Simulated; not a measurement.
# PbTiO3, a composed functional: a self-consistent calculation at fixed positions

Program: an electronic-structure code (development build), plane waves with its own PAW datasets. The cell matches entry 2107524 of the Crystallography Open Database, at 1.035 times its volume per atom.

## Input

Lengths are in Å, energies in eV and positions fractional. Keys for the starting density, mixing and convergence are left out.

```yaml
crystal:
  lattice:
    - [3.96656185, 0.0, 0.0]
    - [0.0, 3.96656185, 0.0]
    - [0.0, 0.0, 4.15006503]
  atoms:
    - { symbol: Pb, position: [0.0, 0.0, 0.0] }
    - { symbol: Ti, position: [0.5, 0.5, 0.5325], spin: 1.0 }
    - { symbol: O, position: [0.5, 0.5, 0.096] }
    - { symbol: O, position: [0.5, 0.0, 0.596] }
    - { symbol: O, position: [0.0, 0.5, 0.596] }
kpoints:
  mp_grid: { grid: [3, 3, 3], shift: [0, 0, 0] }
magnetization:
  spin_polarized: true
scf:
  occupations: { method: fermi_dirac }
hamiltonian:
  pseudopotentials: { kind: paw }
  xc: { exchange: pbe, correlation: pbe, exx: { coeff: 0.065 } }
basis:
  ecutwfc: 420
```

## Result

The hybrid ran on the mesh above. Its free energy and density were then corrected to a 5×5×4 mesh, by adding the change that a PBE run showed between the two meshes.

- Free energy: -16112.3474 eV per cell, -3222.4695 eV per atom (its zero depends on the PAW datasets)
- Valence electrons: 44
- k-points at the start of the run: 6
- Spin: collinear, with every site's spin moment under 0.01 μB

Electrons near each atom are the smooth valence density's integral over a sphere (radii in Å: Pb 1.40, Ti 1.40, O 0.95). The spheres may overlap, only waves up to 11 Å⁻¹ are summed, and the values aren't ionic charges.

| Atom | Electrons |
|---|---|
| Pb 1 | 11.77 |
| Ti 2 | 11.77 |
| O 3 | 5.68 |
| O 4 | 5.69 |
| O 5 | 5.69 |

Long-wave Fourier components of the smooth valence density, as its integral over the cell times exp(-iG·r), in electrons:

| h k l | d, Å | Re | Im |
|---|---|---|---|
| 0 0 1 | 4.150 | -3.27 | 4.69 |
| 0 1 0 | 3.967 | -4.34 | 0.00 |
| 1 0 0 | 3.967 | -4.34 | 0.00 |
| 0 1 1 | 2.868 | 10.3 | 1.09 |
| 0 1 -1 | 2.868 | 10.3 | -1.09 |
| 1 0 1 | 2.868 | 10.3 | 1.09 |
| 1 0 -1 | 2.868 | 10.3 | -1.09 |
| 1 1 0 | 2.805 | 9.37 | 0.00 |
| 1 -1 0 | 2.805 | 9.37 | 0.00 |
| 1 1 1 | 2.324 | 8.91 | -5.11 |
| 1 1 -1 | 2.324 | 8.91 | 5.11 |
| 1 -1 1 | 2.324 | 8.91 | -5.11 |
| 1 -1 -1 | 2.324 | 8.91 | 5.11 |
| 0 0 2 | 2.075 | 12.5 | -10.9 |

This state isn't known to be the ground state.
